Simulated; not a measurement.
# RuSrO2, HSE06: a self-consistent calculation at fixed positions

Program: an electronic-structure code (development build), plane waves with its own PAW datasets. The cell is a known structure type with other elements put in, then strained and with its atoms displaced. It was generated, and needn't be a real material.

## Input

Lengths are in Å, energies in eV and positions fractional. Keys for the starting density, mixing and convergence are left out.

```yaml
crystal:
  lattice:
    - [1.610528, 2.770405, -0.001954]
    - [-1.607713, 2.768779, 0.000344]
    - [-0.005123, -1.848084, 5.895723]
  atoms:
    - { symbol: Ru, position: [0.536719, 0.506156, 0.506119], spin: 2.0 }
    - { symbol: Sr, position: [0.009004, 0.940192, 0.975222] }
    - { symbol: O, position: [0.244424, 0.171282, 0.734994] }
    - { symbol: O, position: [0.794604, 0.776546, 0.28408] }
kpoints:
  mp_grid: { grid: [7, 7, 3], shift: [0, 0, 0] }
magnetization:
  spin_polarized: true
scf:
  occupations: { method: fermi_dirac, width: 0.0155 }
hamiltonian:
  pseudopotentials: { kind: paw }
  xc: hse06
basis:
  ecutwfc: 420
```

## Result

- Free energy: -10561.2153 eV per cell, -2640.3038 eV per atom (its zero depends on the PAW datasets)
- Energy extrapolated to zero smearing: -10561.2153 eV per cell
- Valence electrons: 38
- k-points at the start of the run: 74
- Spin: collinear, with every site's spin moment under 0.01 μB

Electrons near each atom are the smooth valence density's integral over a sphere (radii in Å: Ru 1.40, Sr 1.40, O 0.95). The spheres may overlap, only waves up to 11 Å⁻¹ are summed, and the values aren't ionic charges.

| Atom | Electrons |
|---|---|
| Ru 1 | 14.87 |
| Sr 2 | 8.33 |
| O 3 | 5.75 |
| O 4 | 5.64 |

Long-wave Fourier components of the smooth valence density, as its integral over the cell times exp(-iG·r), in electrons:

| h k l | d, Å | Re | Im |
|---|---|---|---|
| 0 0 1 | 5.895 | -7.84 | 1.84 |
| 0 0 2 | 2.948 | 5.23 | 1.69 |
| 1 0 0 | 2.749 | -3.11 | 1.62 |
| 0 1 0 | 2.748 | -2.22 | 2.33 |
| 1 1 -1 | 2.736 | -7.24 | 2.45 |
| 1 0 -1 | 2.657 | 4.08 | -1.97 |
| 0 1 -1 | 2.653 | 4.54 | -0.95 |
| 1 1 0 | 2.643 | 4.66 | -1.34 |
| 0 1 1 | 2.355 | 16.7 | 1.77 |
| 1 0 1 | 2.354 | 17.3 | -2.94 |
| 1 1 -2 | 2.348 | 17.6 | -0.20 |
| 1 0 -2 | 2.189 | -3.14 | 0.06 |
| 0 1 -2 | 2.185 | -4.20 | -0.10 |
| 1 1 1 | 2.180 | 0.10 | 3.23 |

This state isn't known to be the ground state.
